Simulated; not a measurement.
# S4SnInZn, r2SCAN with spin-orbit coupling: a self-consistent calculation at fixed positions

Program: an electronic-structure code (development build), plane waves with its own PAW datasets. The cell is a known structure type with other elements put in, then strained and with its atoms displaced. It was generated, and needn't be a real material.

## Input

Lengths are in Å, energies in eV and positions fractional. Keys for the starting density, mixing and convergence are left out.

```yaml
crystal:
  lattice:
    - [3.804653, -0.096411, -0.031776]
    - [-1.985821, 3.535759, -0.056082]
    - [-0.103281, -0.270114, 12.857246]
  atoms:
    - { symbol: S, position: [0.089159, 0.979689, 0.336515] }
    - { symbol: S, position: [0.317119, 0.672555, 0.067585] }
    - { symbol: Sn, position: [0.290048, 0.621617, 0.290637] }
    - { symbol: In, position: [0.455871, 0.742654, 0.804047] }
    - { symbol: Zn, position: [0.074799, 9.5e-05, 0.566643] }
    - { symbol: S, position: [0.663591, 0.332496, 0.940168] }
    - { symbol: S, position: [0.222822, 0.584902, 0.600347] }
kpoints:
  mp_grid: { grid: [6, 5, 2], shift: [0.5, 0.5, 0.5] }
magnetization:
  noncollinear: true
  spin_orbit: true
scf:
  occupations: { method: cold, width: 0.2583 }
hamiltonian:
  pseudopotentials: { kind: paw_fr }
  xc: r2scan
basis:
  ecutwfc: 500
```

## Result

- Free energy: -18573.1762 eV per cell, -2653.3109 eV per atom (its zero depends on the PAW datasets)
- Energy extrapolated to zero smearing: -18573.1720 eV per cell
- Valence electrons: 63
- k-points at the start of the run: 30
- Spin: spinor wavefunctions, with every site's spin moment under 0.01 μB

Electrons near each atom are the smooth valence density's integral over a sphere (radii in Å: S 1.32, Sn 1.40, In 1.40, Zn 1.40). The spheres may overlap, only waves up to 11 Å⁻¹ are summed, and the values aren't ionic charges.

| Atom | Electrons |
|---|---|
| S 1 | 5.79 |
| S 2 | 4.95 |
| Sn 3 | 12.65 |
| In 4 | 11.30 |
| Zn 5 | 11.44 |
| S 6 | 5.03 |
| S 7 | 5.56 |

Long-wave Fourier components of the smooth valence density, as its integral over the cell times exp(-iG·r), in electrons:

| h k l | d, Å | Re | Im |
|---|---|---|---|
| 0 0 1 | 12.847 | -6.83 | 1.72 |
| 0 0 2 | 6.424 | -5.77 | 4.15 |
| 0 0 3 | 4.282 | 3.94 | 14.9 |
| 0 1 0 | 3.482 | -0.60 | 16.9 |
| 1 -1 0 | 3.408 | -1.36 | 12.0 |
| 0 1 -1 | 3.397 | -8.39 | -5.59 |
| 0 1 1 | 3.325 | -8.87 | 4.79 |
| 1 -1 1 | 3.298 | -8.81 | 5.72 |
| 1 -1 -1 | 3.291 | -9.59 | 0.59 |
| 1 0 0 | 3.268 | -1.74 | -19.4 |
| 0 0 4 | 3.212 | 0.75 | -27.9 |
| 1 0 -1 | 3.195 | -7.04 | 11.9 |
| 1 0 1 | 3.141 | -18.9 | 4.05 |
| 0 1 -2 | 3.117 | 10.6 | -6.31 |

This state isn't known to be the ground state.
